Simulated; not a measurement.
# NiO, PBE: a self-consistent calculation at fixed positions

Program: an electronic-structure code (development build), plane waves with its own PAW datasets. The cell is a known structure type with other elements put in, at an estimated volume. It was generated, and needn't be a real material.

## Input

Lengths are in Å, energies in eV and positions fractional. Keys for the starting density, mixing and convergence are left out.

```yaml
crystal:
  lattice:
    - [0.0, 2.03355451, 2.03355451]
    - [2.03355451, 0.0, 2.03355451]
    - [2.03355451, 2.03355451, 0.0]
  atoms:
    - { symbol: Ni, position: [0.0, 0.0, 0.0], spin: 2.0 }
    - { symbol: O, position: [0.5, 0.5, 0.5] }
kpoints:
  mp_grid: { grid: [8, 8, 8], shift: [0.0, 0.0, 0.0] }
magnetization:
  spin_polarized: true
scf:
  occupations: { method: fermi_dirac, width: 0.0146 }
hamiltonian:
  pseudopotentials: { kind: paw }
  xc: pbe
basis:
  ecutwfc: 420
```

## Result

- Free energy: -6405.5421 eV per cell, -3202.7710 eV per atom (its zero depends on the PAW datasets)
- Energy extrapolated to zero smearing: -6405.5415 eV per cell
- Valence electrons: 24
- k-points at the start of the run: 29
- Spin: collinear
- Total spin moment of the cell: about 1.6 μB

Electrons near each atom are the smooth valence density's integral over a sphere (radii in Å: Ni 1.38, O 0.95). The spheres may overlap, only waves up to 11 Å⁻¹ are summed, and the values aren't ionic charges. The spin moments are the program's own, from other spheres that don't overlap.

| Atom | Electrons | Spin moment, μB |
|---|---|---|
| Ni 1 | 17.90 | 1.28 |
| O 2 | 5.77 | 0.24 |

Long-wave Fourier components of the smooth valence density, as its integral over the cell times exp(-iG·r), in electrons:

| h k l | d, Å | Re | Im |
|---|---|---|---|
| 0 0 1 | 2.348 | 8.18 | 0.00 |
| 0 1 0 | 2.348 | 8.18 | 0.00 |
| 1 0 0 | 2.348 | 8.18 | 0.00 |
| 1 1 1 | 2.348 | 8.18 | 0.00 |
| 0 1 1 | 2.034 | 13.7 | 0.00 |
| 1 0 1 | 2.034 | 13.7 | 0.00 |
| 1 1 0 | 2.034 | 13.7 | 0.00 |
| 1 2 1 | 1.438 | 9.10 | 0.00 |
| 2 1 1 | 1.438 | 9.10 | 0.00 |
| 0 1 -1 | 1.438 | 9.10 | 0.00 |
| 1 0 -1 | 1.438 | 9.10 | 0.00 |
| 1 1 2 | 1.438 | 9.10 | 0.00 |
| 1 -1 0 | 1.438 | 9.10 | 0.00 |
| 0 1 2 | 1.226 | 4.81 | 0.00 |

A later search on this cell and these settings reached a state 4.4 meV per atom lower, so the state above isn't the ground state.
